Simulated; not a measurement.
# Tl4Cd2Ge2Se8I, r2SCAN: a self-consistent calculation at fixed positions

Program: an electronic-structure code (development build), plane waves with its own PAW datasets. The cell is a crystal's, with a point defect. It was generated, and needn't be a real material.

## Input

Lengths are in Å, energies in eV and positions fractional. Keys for the starting density, mixing and convergence are left out.

```yaml
crystal:
  lattice:
    - [0.224784, 8.176231, 6.821037]
    - [4.084481, -4.078592, 3.532142]
    - [4.095507, 4.196497, -3.405776]
  atoms:
    - { symbol: Tl, position: [0.26689, 0.750488, 0.234546] }
    - { symbol: Tl, position: [0.754784, 0.244252, 0.753625] }
    - { symbol: Tl, position: [0.004751, 0.479564, 0.465453] }
    - { symbol: Tl, position: [0.484915, 0.016834, 0.023373] }
    - { symbol: Cd, position: [0.23548, 0.228168, 0.784977] }
    - { symbol: Cd, position: [0.776528, 0.739385, 0.242857] }
    - { symbol: Ge, position: [0.993943, 0.00233, 0.963497] }
    - { symbol: Ge, position: [0.483938, 0.509637, 0.525029] }
    - { symbol: Se, position: [0.200321, 0.197854, 0.145821] }
    - { symbol: Se, position: [0.711515, 0.713666, 0.620831] }
    - { symbol: Se, position: [0.312245, 0.660896, 0.733725] }
    - { symbol: Se, position: [0.813797, 0.153314, 0.194832] }
    - { symbol: Se, position: [0.996434, 0.027021, 0.641904] }
    - { symbol: Se, position: [0.494042, 0.524672, 0.14251] }
    - { symbol: Se, position: [0.472764, 0.124095, 0.543003] }
    - { symbol: Se, position: [0.965725, 0.611119, 0.056516] }
    - { symbol: I, position: [0.694006, 0.415795, 0.349497] }
kpoints:
  mp_grid: { grid: [2, 3, 3], shift: [0.5, 0.5, 0.5] }
magnetization:
  spin_polarized: false
scf:
  occupations: { method: fermi_dirac }
  lower_state_search: "off"
hamiltonian:
  pseudopotentials: { kind: paw }
  xc: r2scan
basis:
  ecutwfc: 500
```

## Result

- Free energy: -122326.5970 eV per cell, -7195.6822 eV per atom (its zero depends on the PAW datasets)
- Energy extrapolated to zero smearing: -122326.5139 eV per cell
- Valence electrons: 265
- k-points at the start of the run: 9
- Spin: not polarised

Electrons near each atom are the smooth valence density's integral over a sphere (radii in Å: Tl 1.40, Cd 1.40, Ge 1.40, Se 1.40, I 1.40). The spheres may overlap, only waves up to 11 Å⁻¹ are summed, and the values aren't ionic charges.

| Atom | Electrons |
|---|---|
| Tl 1 | 11.20 |
| Tl 2 | 11.19 |
| Tl 3 | 11.17 |
| Tl 4 | 11.17 |
| Cd 5 | 18.63 |
| Cd 6 | 18.99 |
| Ge 7 | 12.93 |
| Ge 8 | 13.08 |
| Se 9 | 14.98 |
| Se 10 | 15.22 |
| Se 11 | 15.00 |
| Se 12 | 15.43 |
| Se 13 | 15.10 |
| Se 14 | 14.99 |
| Se 15 | 14.94 |
| Se 16 | 15.07 |
| I 17 | 15.72 |

Long-wave Fourier components of the smooth valence density, as its integral over the cell times exp(-iG·r), in electrons:

| h k l | d, Å | Re | Im |
|---|---|---|---|
| 1 0 0 | 10.473 | -0.41 | 13.2 |
| 0 1 0 | 6.497 | -9.95 | -9.61 |
| 0 0 1 | 6.463 | -1.24 | -13.5 |
| 1 0 1 | 5.883 | 53.2 | -17.2 |
| 1 -1 0 | 5.715 | 38.1 | -8.96 |
| 1 1 0 | 5.345 | 8.48 | -10.9 |
| 0 1 -1 | 5.314 | 7.57 | -23.4 |
| 2 0 0 | 5.237 | -9.33 | 18.3 |
| 1 0 -1 | 5.183 | -7.10 | -19.2 |
| 1 -1 1 | 5.118 | -14.3 | 14.3 |
| 1 1 -1 | 4.433 | -0.38 | 1.06 |
| 2 0 1 | 4.382 | 0.68 | 16.1 |
| 2 -1 0 | 4.234 | 21.1 | 3.97 |
| 2 -1 1 | 4.111 | 20.4 | -16.3 |

This state isn't known to be the ground state.
